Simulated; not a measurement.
# Hg2Se3Sn, PBE: a self-consistent calculation at fixed positions

Program: an electronic-structure code (development build), plane waves with its own PAW datasets. The cell is a crystal's, with a point defect. It was generated, and needn't be a real material.

## Input

Lengths are in Å, energies in eV and positions fractional. Keys for the starting density, mixing and convergence are left out.

```yaml
crystal:
  lattice:
    - [-0.027788, 5.724354, -0.00864]
    - [5.81361, -0.027788, -0.05102]
    - [2.943944, 2.856926, -5.779412]
  atoms:
    - { symbol: Hg, position: [0.499359, 0.544145, 0.979349] }
    - { symbol: Hg, position: [0.237713, 0.764555, 0.503097] }
    - { symbol: Se, position: [0.681691, 0.696117, 0.209894] }
    - { symbol: Se, position: [0.382839, 0.895206, 0.797135] }
    - { symbol: Se, position: [0.11989, 0.128269, 0.19818] }
    - { symbol: Sn, position: [0.758058, 0.244863, 0.492564] }
kpoints:
  mp_grid: { grid: [4, 4, 3], shift: [0.0, 0.5, 0.0] }
magnetization:
  spin_polarized: false
scf:
  occupations: { method: fermi_dirac }
  lower_state_search: "off"
hamiltonian:
  pseudopotentials: { kind: paw }
  xc: pbe
basis:
  ecutwfc: 420
```

## Result

- Free energy: -50056.9463 eV per cell, -8342.8244 eV per atom (its zero depends on the PAW datasets)
- Energy extrapolated to zero smearing: -50056.9254 eV per cell
- Valence electrons: 102
- k-points at the start of the run: 24
- Spin: not polarised

Electrons near each atom are the smooth valence density's integral over a sphere (radii in Å: Hg 1.40, Se 1.40, Sn 1.40). The spheres may overlap, only waves up to 11 Å⁻¹ are summed, and the values aren't ionic charges.

| Atom | Electrons |
|---|---|
| Hg 1 | 18.82 |
| Hg 2 | 18.50 |
| Se 3 | 14.91 |
| Se 4 | 15.38 |
| Se 5 | 14.97 |
| Sn 6 | 12.24 |

Long-wave Fourier components of the smooth valence density, as its integral over the cell times exp(-iG·r), in electrons:

| h k l | d, Å | Re | Im |
|---|---|---|---|
| 0 0 1 | 5.749 | 0.39 | -11.6 |
| 0 1 1 | 5.225 | -19.1 | 5.38 |
| 0 1 0 | 5.151 | 1.67 | 21.6 |
| 1 0 1 | 5.131 | -6.70 | -13.0 |
| 1 0 0 | 5.118 | -20.6 | -11.7 |
| 1 -1 0 | 4.098 | 2.38 | 3.38 |
| 1 1 1 | 4.059 | -21.7 | -5.20 |
| 1 -1 -1 | 3.353 | 36.4 | 37.0 |
| 1 1 2 | 3.339 | 40.1 | 28.2 |
| 1 -1 1 | 3.321 | 40.1 | -25.9 |
| 1 1 0 | 3.293 | 24.9 | -34.9 |
| 0 1 2 | 3.226 | -24.5 | -1.77 |
| 1 0 2 | 3.189 | -3.32 | -11.9 |
| 1 0 -1 | 3.180 | -25.8 | 15.4 |

This state isn't known to be the ground state.
